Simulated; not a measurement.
# Si2Sb2Zr2, PBE: a self-consistent calculation at fixed positions

Program: an electronic-structure code (development build), plane waves with its own PAW datasets. The cell is a known structure type with other elements put in, at an estimated volume. It was generated, and needn't be a real material.

## Input

Lengths are in Å, energies in eV and positions fractional. Keys for the starting density, mixing and convergence are left out.

```yaml
crystal:
  lattice:
    - [3.762499, 0.0, 0.0]
    - [0.0, 3.762499, 0.0]
    - [0.0, 0.0, 8.553061]
  atoms:
    - { symbol: Si, position: [0.0, 0.0, 0.0] }
    - { symbol: Si, position: [0.5, 0.5, 0.0] }
    - { symbol: Sb, position: [0.0, 0.5, 0.622] }
    - { symbol: Sb, position: [0.5, 0.0, 0.378] }
    - { symbol: Zr, position: [0.0, 0.5, 0.271] }
    - { symbol: Zr, position: [0.5, 0.0, 0.729] }
kpoints:
  mp_grid: { grid: [5, 5, 2], shift: [0.0, 0.0, 0.0] }
magnetization:
  spin_polarized: false
scf:
  occupations: { method: fermi_dirac, width: 0.1067 }
  lower_state_search: "off"
hamiltonian:
  pseudopotentials: { kind: paw }
  xc: pbe
basis:
  ecutwfc: 420
```

## Result

- Free energy: -22611.0624 eV per cell, -3768.5104 eV per atom (its zero depends on the PAW datasets)
- Energy extrapolated to zero smearing: -22611.0148 eV per cell
- Valence electrons: 62
- k-points at the start of the run: 12
- Spin: not polarised

Electrons near each atom are the smooth valence density's integral over a sphere (radii in Å: Si 1.40, Sb 1.40, Zr 1.40). The spheres may overlap, only waves up to 11 Å⁻¹ are summed, and the values aren't ionic charges.

| Atom | Electrons |
|---|---|
| Si 1 | 3.23 |
| Si 2 | 3.23 |
| Sb 3 | 13.38 |
| Sb 4 | 13.38 |
| Zr 5 | 10.17 |
| Zr 6 | 10.17 |

Long-wave Fourier components of the smooth valence density, as its integral over the cell times exp(-iG·r), in electrons:

| h k l | d, Å | Re | Im |
|---|---|---|---|
| 0 0 1 | 8.553 | -16.0 | 0.00 |
| 0 0 2 | 4.277 | -10.8 | 0.00 |
| 0 1 1 | 3.444 | 0.00 | -0.14 |
| 0 1 -1 | 3.444 | 0.00 | 0.14 |
| 1 0 1 | 3.444 | 0.00 | 0.14 |
| 1 0 -1 | 3.444 | 0.00 | -0.14 |
| 0 0 3 | 2.851 | 17.4 | 0.00 |
| 0 1 2 | 2.825 | 0.00 | 14.0 |
| 0 1 -2 | 2.825 | 0.00 | -14.0 |
| 1 0 2 | 2.825 | 0.00 | -14.0 |
| 1 0 -2 | 2.825 | 0.00 | 14.0 |
| 1 1 0 | 2.660 | -24.6 | 0.00 |
| 1 -1 0 | 2.660 | -24.6 | 0.00 |
| 1 1 1 | 2.540 | 13.3 | 0.00 |

This state isn't known to be the ground state.
